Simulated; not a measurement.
# Zn2W2O8N, a composed functional: a self-consistent calculation at fixed positions

Program: an electronic-structure code (development build), plane waves with its own PAW datasets. The cell is a crystal's, with a point defect. It was generated, and needn't be a real material.

## Input

Lengths are in Å, energies in eV and positions fractional. Keys for the starting density, mixing and convergence are left out.

```yaml
crystal:
  lattice:
    - [4.788242, -0.007731, -0.009838]
    - [-0.009426, 5.797407, 0.018116]
    - [-0.065809, 0.015693, 5.048996]
  atoms:
    - { symbol: Zn, position: [0.501831, 0.685238, 0.246559] }
    - { symbol: Zn, position: [0.495339, 0.317472, 0.752573] }
    - { symbol: W, position: [0.002799, 0.182686, 0.2451] }
    - { symbol: W, position: [0.992529, 0.80874, 0.743375] }
    - { symbol: O, position: [0.253206, 0.377562, 0.398843] }
    - { symbol: O, position: [0.749551, 0.375059, 0.104235] }
    - { symbol: O, position: [0.74795, 0.614643, 0.59967] }
    - { symbol: O, position: [0.253931, 0.617739, 0.9018] }
    - { symbol: O, position: [0.216086, 0.894131, 0.434502] }
    - { symbol: O, position: [0.785505, 0.895865, 0.056791] }
    - { symbol: O, position: [0.779525, 0.101207, 0.568483] }
    - { symbol: O, position: [0.220487, 0.104057, 0.937601] }
    - { symbol: "N", position: [0.552203, 0.066072, 0.391266] }
kpoints:
  mp_grid: { grid: [4, 3, 4], shift: [0.5, 0.5, 0.0] }
magnetization:
  spin_polarized: false
scf:
  occupations: { method: fermi_dirac, width: 0.0292 }
  lower_state_search: "off"
hamiltonian:
  pseudopotentials: { kind: paw }
  xc: { exchange: { pbe: 0.2, slater: 0.8 }, correlation: pbe }
basis:
  ecutwfc: 420
```

## Result

- Free energy: -31470.3809 eV per cell, -2420.7985 eV per atom (its zero depends on the PAW datasets)
- Energy extrapolated to zero smearing: -31470.3687 eV per cell
- Valence electrons: 105
- k-points at the start of the run: 24
- Spin: not polarised

Electrons near each atom are the smooth valence density's integral over a sphere (radii in Å: Zn 1.40, W 1.40, O 0.95, N 1.02). The spheres may overlap, only waves up to 11 Å⁻¹ are summed, and the values aren't ionic charges.

| Atom | Electrons |
|---|---|
| Zn 1 | 11.36 |
| Zn 2 | 11.38 |
| W 3 | 13.49 |
| W 4 | 13.42 |
| O 5 | 5.68 |
| O 6 | 5.70 |
| O 7 | 5.72 |
| O 8 | 5.65 |
| O 9 | 5.68 |
| O 10 | 5.68 |
| O 11 | 5.88 |
| O 12 | 5.67 |
| N 13 | 4.90 |

Long-wave Fourier components of the smooth valence density, as its integral over the cell times exp(-iG·r), in electrons:

| h k l | d, Å | Re | Im |
|---|---|---|---|
| 0 1 0 | 5.797 | 5.59 | -1.70 |
| 0 0 1 | 5.049 | -2.68 | -2.74 |
| 1 0 0 | 4.788 | 0.42 | 1.32 |
| 0 1 1 | 3.819 | -6.19 | -2.10 |
| 0 1 -1 | 3.796 | 1.25 | 3.23 |
| 1 -1 0 | 3.697 | 14.5 | -0.47 |
| 1 1 0 | 3.686 | 13.7 | 2.97 |
| 1 0 -1 | 3.501 | 2.01 | -2.94 |
| 1 0 1 | 3.448 | 2.59 | 1.21 |
| 1 -1 -1 | 3.005 | -24.3 | -1.16 |
| 1 1 -1 | 2.988 | 28.6 | -2.70 |
| 1 1 1 | 2.966 | -24.2 | -1.07 |
| 1 -1 1 | 2.961 | 28.9 | 3.48 |
| 0 2 0 | 2.899 | -13.2 | -2.46 |

This state isn't known to be the ground state.
